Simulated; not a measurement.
# Mn4Ge4Y4, r2SCAN: a self-consistent calculation at fixed positions

Program: an electronic-structure code (development build), plane waves with its own PAW datasets. The cell is a slab in vacuum. It was generated, and needn't be a real material.

## Input

Lengths are in Å, energies in eV and positions fractional. Keys for the starting density, mixing and convergence are left out.

```yaml
crystal:
  lattice:
    - [7.140975, 0.0, 0.0]
    - [-0.15411, -8.233321, 0.0]
    - [0.0, 0.0, 19.49346357]
  atoms:
    - { symbol: Mn, position: [0.134767, 0.034678, 0.55389509] }
    - { symbol: Mn, position: [0.357112, 0.551142, 0.4360436] }
    - { symbol: Mn, position: [0.621553, 0.446958, 0.55565772] }
    - { symbol: Mn, position: [0.834947, 0.950258, 0.44201629] }
    - { symbol: Ge, position: [0.285944, 0.343448, 0.55561964] }
    - { symbol: Ge, position: [0.237461, 0.865825, 0.44119785] }
    - { symbol: Ge, position: [0.771957, 0.10747, 0.5639564] }
    - { symbol: Ge, position: [0.709376, 0.617741, 0.44883402] }
    - { symbol: "Y", position: [0.0011, 0.653863, 0.5544994] }
    - { symbol: "Y", position: [0.482382, 0.163107, 0.44389821] }
    - { symbol: "Y", position: [0.525997, 0.797745, 0.55073197] }
    - { symbol: "Y", position: [0.97484, 0.317571, 0.43796791] }
kpoints:
  mp_grid: { grid: [3, 3, 1], shift: [0.5, 0.0, 0.0] }
magnetization:
  spin_polarized: false
scf:
  occupations: { method: methfessel_paxton, width: 0.0532 }
  lower_state_search: "off"
hamiltonian:
  pseudopotentials: { kind: paw }
  xc: r2scan
efield:
  axis: 3
  dipole_correction: true
basis:
  ecutwfc: 500
```

## Result

- Free energy: -48251.3595 eV per cell, -4020.9466 eV per atom (its zero depends on the PAW datasets)
- Energy extrapolated to zero smearing: -48251.3591 eV per cell
- Valence electrons: 160
- k-points at the start of the run: 5
- Spin: not polarised

Electrons near each atom are the smooth valence density's integral over a sphere (radii in Å: Mn 1.40, Ge 1.40, Y 1.40). The spheres may overlap, only waves up to 11 Å⁻¹ are summed, and the values aren't ionic charges.

| Atom | Electrons |
|---|---|
| Mn 1 | 14.05 |
| Mn 2 | 14.04 |
| Mn 3 | 14.18 |
| Mn 4 | 14.00 |
| Ge 5 | 12.82 |
| Ge 6 | 12.79 |
| Ge 7 | 12.73 |
| Ge 8 | 12.96 |
| Y 9 | 8.70 |
| Y 10 | 8.73 |
| Y 11 | 8.79 |
| Y 12 | 8.69 |

Long-wave Fourier components of the smooth valence density, as the integral over the cell of the density times exp(-iG·r), in electrons:

| h k l | d, Å | Re | Im |
|---|---|---|---|
| 0 0 1 | 19.494 | -148 | -1.11 |
| 0 0 2 | 9.747 | 114 | 1.69 |
| 0 1 0 | 8.233 | 0.96 | 0.78 |
| 0 1 1 | 7.585 | 7.06 | -0.29 |
| 0 1 -1 | 7.585 | -8.76 | -1.74 |
| 1 0 0 | 7.140 | -5.84 | 2.05 |
| 1 0 1 | 6.704 | 4.02 | -1.14 |
| 1 0 -1 | 6.704 | 7.01 | -2.76 |
| 0 0 3 | 6.498 | -67.6 | -1.49 |
| 0 1 2 | 6.290 | -14.2 | 0.43 |
| 0 1 -2 | 6.290 | 15.3 | 2.80 |
| 1 0 2 | 5.760 | -2.35 | 0.24 |
| 1 0 -2 | 5.760 | -6.84 | 3.11 |
| 1 -1 0 | 5.445 | 24.6 | 1.85 |

This state isn't known to be the ground state. Spin polarisation was switched off, and a magnetic state may lie much lower.
